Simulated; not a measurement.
# Gd2O2Br2, PBE0: a self-consistent calculation at fixed positions

Program: an electronic-structure code (development build), plane waves with its own PAW datasets. The cell is a known structure type with other elements put in, at an estimated volume. It was generated, and needn't be a real material.

## Input

Lengths are in Å, energies in eV and positions fractional. Keys for the starting density, mixing and convergence are left out.

```yaml
crystal:
  lattice:
    - [4.05607113, 0.0, 0.0]
    - [0.0, 4.05607113, 0.0]
    - [0.0, 0.0, 7.20111672]
  atoms:
    - { symbol: Gd, position: [0.0, 0.5, 0.164], spin: 7.0 }
    - { symbol: Gd, position: [0.5, 0.0, 0.836], spin: -7.0 }
    - { symbol: O, position: [0.0, 0.0, 0.0] }
    - { symbol: O, position: [0.5, 0.5, 0.0] }
    - { symbol: Br, position: [0.0, 0.5, 0.635] }
    - { symbol: Br, position: [0.5, 0.0, 0.365] }
kpoints:
  mp_grid: { grid: [2, 2, 1], shift: [0, 0, 0] }
magnetization:
  spin_polarized: true
scf:
  occupations: { method: fermi_dirac }
hamiltonian:
  pseudopotentials: { kind: paw }
  xc: pbe0
basis:
  ecutwfc: 420
```

## Result

The hybrid ran on the mesh above. Its free energy and density were then corrected to a 5×5×3 mesh, by adding the change that a PBE run showed between the two meshes.

- Free energy: -25383.8266 eV per cell, -4230.6378 eV per atom (its zero depends on the PAW datasets)
- Valence electrons: 62
- k-points at the start of the run: 3
- Spin: collinear
- Total spin moment of the cell: about 0.0 μB

Electrons near each atom are the smooth valence density's integral over a sphere (radii in Å: Gd 1.40, O 0.95, Br 1.40). The spheres may overlap, only waves up to 11 Å⁻¹ are summed, and the values aren't ionic charges. The spin moments are the program's own, from other spheres that don't overlap.

| Atom | Electrons | Spin moment, μB |
|---|---|---|
| Gd 1 | 15.60 | 6.89 |
| Gd 2 | 15.60 | -6.89 |
| O 3 | 5.74 | 0.00 |
| O 4 | 5.74 | 0.00 |
| Br 5 | 6.15 | 0.01 |
| Br 6 | 6.15 | -0.01 |

Long-wave Fourier components of the smooth valence density, as its integral over the cell times exp(-iG·r), in electrons:

| h k l | d, Å | Re | Im |
|---|---|---|---|
| 0 0 1 | 7.201 | 20.0 | 0.00 |
| 0 0 2 | 3.601 | -1.93 | 0.00 |
| 0 1 1 | 3.534 | 0.00 | 14.5 |
| 0 1 -1 | 3.534 | 0.00 | -14.5 |
| 1 0 1 | 3.534 | 0.00 | -14.5 |
| 1 0 -1 | 3.534 | 0.00 | 14.5 |
| 1 1 0 | 2.868 | -16.3 | 0.00 |
| 1 -1 0 | 2.868 | -16.3 | 0.00 |
| 0 1 2 | 2.693 | 0.00 | 21.2 |
| 0 1 -2 | 2.693 | 0.00 | -21.2 |
| 1 0 2 | 2.693 | 0.00 | -21.2 |
| 1 0 -2 | 2.693 | 0.00 | 21.2 |
| 1 1 1 | 2.664 | 1.81 | 0.00 |
| 1 1 -1 | 2.664 | 1.81 | 0.00 |

This state isn't known to be the ground state.
